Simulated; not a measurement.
# Ba2Au4S4, r2SCAN: a self-consistent calculation at fixed positions

Program: an electronic-structure code (development build), plane waves with its own PAW datasets. The cell is strained, with displaced atoms. It was generated, and needn't be a real material.

## Input

Lengths are in Å, energies in eV and positions fractional. Keys for the starting density, mixing and convergence are left out.

```yaml
crystal:
  lattice:
    - [0.022442, 6.579841, 0.00549]
    - [6.527885, 0.022442, -0.004998]
    - [3.280165, 3.295648, -6.587978]
  atoms:
    - { symbol: Ba, position: [0.37333, 0.625678, 0.76014] }
    - { symbol: Ba, position: [0.600166, 0.376154, 0.262853] }
    - { symbol: Au, position: [0.992311, 0.484449, 0.506055] }
    - { symbol: Au, position: [0.499622, 0.995086, 0.996259] }
    - { symbol: Au, position: [0.004168, 0.010403, 0.495764] }
    - { symbol: Au, position: [0.99426, 0.996387, 0.993266] }
    - { symbol: S, position: [0.121274, 0.379628, 0.251811] }
    - { symbol: S, position: [0.386326, 0.140077, 0.720352] }
    - { symbol: S, position: [0.871229, 0.620936, 0.753213] }
    - { symbol: S, position: [0.624778, 0.85917, 0.262279] }
kpoints:
  mp_grid: { grid: [3, 3, 3], shift: [0.5, 0.5, 0.0] }
magnetization:
  spin_polarized: false
scf:
  occupations: { method: fermi_dirac }
  lower_state_search: "off"
hamiltonian:
  pseudopotentials: { kind: paw }
  xc: r2scan
basis:
  ecutwfc: 500
```

## Result

- Free energy: -68216.7206 eV per cell, -6821.6721 eV per atom (its zero depends on the PAW datasets)
- Energy extrapolated to zero smearing: -68216.7206 eV per cell
- Valence electrons: 120
- k-points at the start of the run: 14
- Spin: not polarised

Electrons near each atom are the smooth valence density's integral over a sphere (radii in Å: Ba 1.40, Au 1.40, S 1.32). The spheres may overlap, only waves up to 11 Å⁻¹ are summed, and the values aren't ionic charges.

| Atom | Electrons |
|---|---|
| Ba 1 | 7.30 |
| Ba 2 | 7.32 |
| Au 3 | 17.95 |
| Au 4 | 17.78 |
| Au 5 | 17.91 |
| Au 6 | 17.82 |
| S 7 | 5.58 |
| S 8 | 5.36 |
| S 9 | 5.42 |
| S 10 | 5.39 |

Long-wave Fourier components of the smooth valence density, as its integral over the cell times exp(-iG·r), in electrons:

| h k l | d, Å | Re | Im |
|---|---|---|---|
| 0 0 1 | 6.588 | -1.45 | 1.24 |
| 1 0 0 | 5.891 | 22.3 | 0.46 |
| 1 0 1 | 5.883 | -23.3 | 0.91 |
| 0 1 1 | 5.853 | 23.1 | 4.90 |
| 0 1 0 | 5.846 | 22.3 | -1.72 |
| 1 1 1 | 4.650 | 0.82 | 3.29 |
| 1 -1 0 | 4.618 | 1.19 | 2.01 |
| 1 1 0 | 3.799 | -4.68 | -2.12 |
| 1 1 2 | 3.799 | 4.65 | 0.50 |
| 1 -1 -1 | 3.786 | -4.85 | 1.92 |
| 1 -1 1 | 3.778 | 4.58 | -1.25 |
| 1 0 -1 | 3.656 | -31.9 | -0.60 |
| 1 0 2 | 3.650 | 32.5 | 0.85 |
| 0 1 2 | 3.647 | 32.8 | 0.24 |

This state isn't known to be the ground state.
